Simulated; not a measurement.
# Ca2Ge4S8, a composed functional: a self-consistent calculation at fixed positions

Program: an electronic-structure code (development build), plane waves with its own PAW datasets. The cell is a known structure type with other elements put in, at an estimated volume. It was generated, and needn't be a real material.

## Input

Lengths are in Å, energies in eV and positions fractional. Keys for the starting density, mixing and convergence are left out.

```yaml
crystal:
  lattice:
    - [0.0, 5.264432, 5.264432]
    - [5.264432, 0.0, 5.264432]
    - [5.264432, 5.264432, 0.0]
  atoms:
    - { symbol: Ca, position: [0.0, 0.0, 0.0] }
    - { symbol: Ca, position: [0.25, 0.25, 0.25] }
    - { symbol: Ge, position: [0.625, 0.625, 0.625] }
    - { symbol: Ge, position: [0.125, 0.625, 0.625] }
    - { symbol: Ge, position: [0.625, 0.625, 0.125] }
    - { symbol: Ge, position: [0.625, 0.125, 0.625] }
    - { symbol: S, position: [0.393, 0.393, 0.393] }
    - { symbol: S, position: [0.429, 0.857, 0.857] }
    - { symbol: S, position: [0.393, 0.393, 0.821] }
    - { symbol: S, position: [0.857, 0.429, 0.857] }
    - { symbol: S, position: [0.821, 0.393, 0.393] }
    - { symbol: S, position: [0.857, 0.857, 0.857] }
    - { symbol: S, position: [0.393, 0.821, 0.393] }
    - { symbol: S, position: [0.857, 0.857, 0.429] }
kpoints:
  mp_grid: { grid: [3, 3, 3], shift: [0.0, 0.0, 0.0] }
magnetization:
  spin_polarized: false
scf:
  occupations: { method: gaussian, width: 0.0501 }
  lower_state_search: "off"
hamiltonian:
  pseudopotentials: { kind: paw }
  xc:
    exchange: { pbe: { weight: 1.0, kappa: 0.591, mu: 0.1281 } }
    correlation: pbe
basis:
  ecutwfc: 420
```

## Result

- Free energy: -27642.1173 eV per cell, -1974.4369 eV per atom (its zero depends on the PAW datasets)
- Energy extrapolated to zero smearing: -27642.1138 eV per cell
- Valence electrons: 124
- k-points at the start of the run: 4
- Spin: not polarised

Electrons near each atom are the smooth valence density's integral over a sphere (radii in Å: Ca 1.40, Ge 1.40, S 1.32). The spheres may overlap, only waves up to 11 Å⁻¹ are summed, and the values aren't ionic charges.

| Atom | Electrons |
|---|---|
| Ca 1 | 8.58 |
| Ca 2 | 8.58 |
| Ge 3 | 13.07 |
| Ge 4 | 13.07 |
| Ge 5 | 13.07 |
| Ge 6 | 13.07 |
| S 7 | 5.42 |
| S 8 | 5.42 |
| S 9 | 5.42 |
| S 10 | 5.42 |
| S 11 | 5.42 |
| S 12 | 5.42 |
| S 13 | 5.42 |
| S 14 | 5.42 |

Long-wave Fourier components of the smooth valence density, as its integral over the cell times exp(-iG·r), in electrons:

| h k l | d, Å | Re | Im |
|---|---|---|---|
| 0 0 1 | 6.079 | -14.0 | 14.0 |
| 0 1 0 | 6.079 | -14.0 | 14.0 |
| 1 0 0 | 6.079 | -14.0 | 14.0 |
| 1 1 1 | 6.079 | -14.0 | -14.0 |
| 0 1 -1 | 3.723 | 14.6 | 0.00 |
| 1 0 -1 | 3.723 | 14.6 | 0.00 |
| 1 1 2 | 3.723 | 14.6 | 0.00 |
| 1 2 1 | 3.723 | 14.6 | 0.00 |
| 1 -1 0 | 3.723 | 14.6 | 0.00 |
| 2 1 1 | 3.723 | 14.6 | 0.00 |
| 0 1 2 | 3.175 | 18.9 | 18.9 |
| 0 2 1 | 3.175 | 18.9 | 18.9 |
| 1 0 2 | 3.175 | 18.9 | 18.9 |
| 1 1 -1 | 3.175 | 18.9 | -18.9 |

This state isn't known to be the ground state.
